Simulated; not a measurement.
# TbB6, a composed functional: a self-consistent calculation at fixed positions

Program: an electronic-structure code (development build), plane waves with its own PAW datasets. The cell is a known structure type with other elements put in, at an estimated volume. It was generated, and needn't be a real material.

## Input

Lengths are in Å, energies in eV and positions fractional. Keys for the starting density, mixing and convergence are left out.

```yaml
crystal:
  lattice:
    - [4.135051, 0.0, 0.0]
    - [0.0, 4.135051, 0.0]
    - [0.0, 0.0, 4.135051]
  atoms:
    - { symbol: Tb, position: [0.0, 0.0, 0.0] }
    - { symbol: B, position: [0.5, 0.5, 0.207] }
    - { symbol: B, position: [0.5, 0.5, 0.793] }
    - { symbol: B, position: [0.207, 0.5, 0.5] }
    - { symbol: B, position: [0.793, 0.5, 0.5] }
    - { symbol: B, position: [0.5, 0.207, 0.5] }
    - { symbol: B, position: [0.5, 0.793, 0.5] }
kpoints:
  mp_grid: { grid: [4, 4, 4], shift: [0.0, 0.0, 0.0] }
magnetization:
  spin_polarized: false
scf:
  occupations: { method: fermi_dirac }
  lower_state_search: standard
hamiltonian:
  pseudopotentials: { kind: paw }
  xc: { exchange: r2scan, correlation: pbesol }
basis:
  ecutwfc: 500
```

## Result

- Free energy: -10910.0013 eV per cell, -1558.5716 eV per atom (its zero depends on the PAW datasets)
- Energy extrapolated to zero smearing: -10909.9199 eV per cell
- Valence electrons: 37
- k-points at the start of the run: 36 (the crystal's symmetry wasn't imposed)
- Spin: not polarised

Electrons near each atom are the smooth valence density's integral over a sphere (radii in Å: Tb 1.40, B 1.15). The spheres may overlap, only waves up to 11 Å⁻¹ are summed, and the values aren't ionic charges.

| Atom | Electrons |
|---|---|
| Tb 1 | 16.69 |
| B 2 | 3.70 |
| B 3 | 3.70 |
| B 4 | 3.70 |
| B 5 | 3.70 |
| B 6 | 3.70 |
| B 7 | 3.70 |

Long-wave Fourier components of the smooth valence density, as its integral over the cell times exp(-iG·r), in electrons:

| h k l | d, Å | Re | Im |
|---|---|---|---|
| 0 0 1 | 4.135 | 7.00 | 0.00 |
| 0 1 0 | 4.135 | 6.99 | 0.00 |
| 1 0 0 | 4.135 | 6.99 | 0.00 |
| 0 1 1 | 2.924 | 12.6 | 0.00 |
| 0 1 -1 | 2.924 | 12.6 | 0.00 |
| 1 0 1 | 2.924 | 12.6 | 0.00 |
| 1 0 -1 | 2.924 | 12.6 | 0.00 |
| 1 1 0 | 2.924 | 12.6 | 0.00 |
| 1 -1 0 | 2.924 | 12.6 | 0.00 |
| 1 1 1 | 2.387 | 11.1 | 0.00 |
| 1 1 -1 | 2.387 | 11.1 | 0.00 |
| 1 -1 1 | 2.387 | 11.1 | 0.00 |
| 1 -1 -1 | 2.387 | 11.1 | 0.00 |
| 0 0 2 | 2.067 | 9.47 | 0.00 |

This state isn't known to be the ground state.
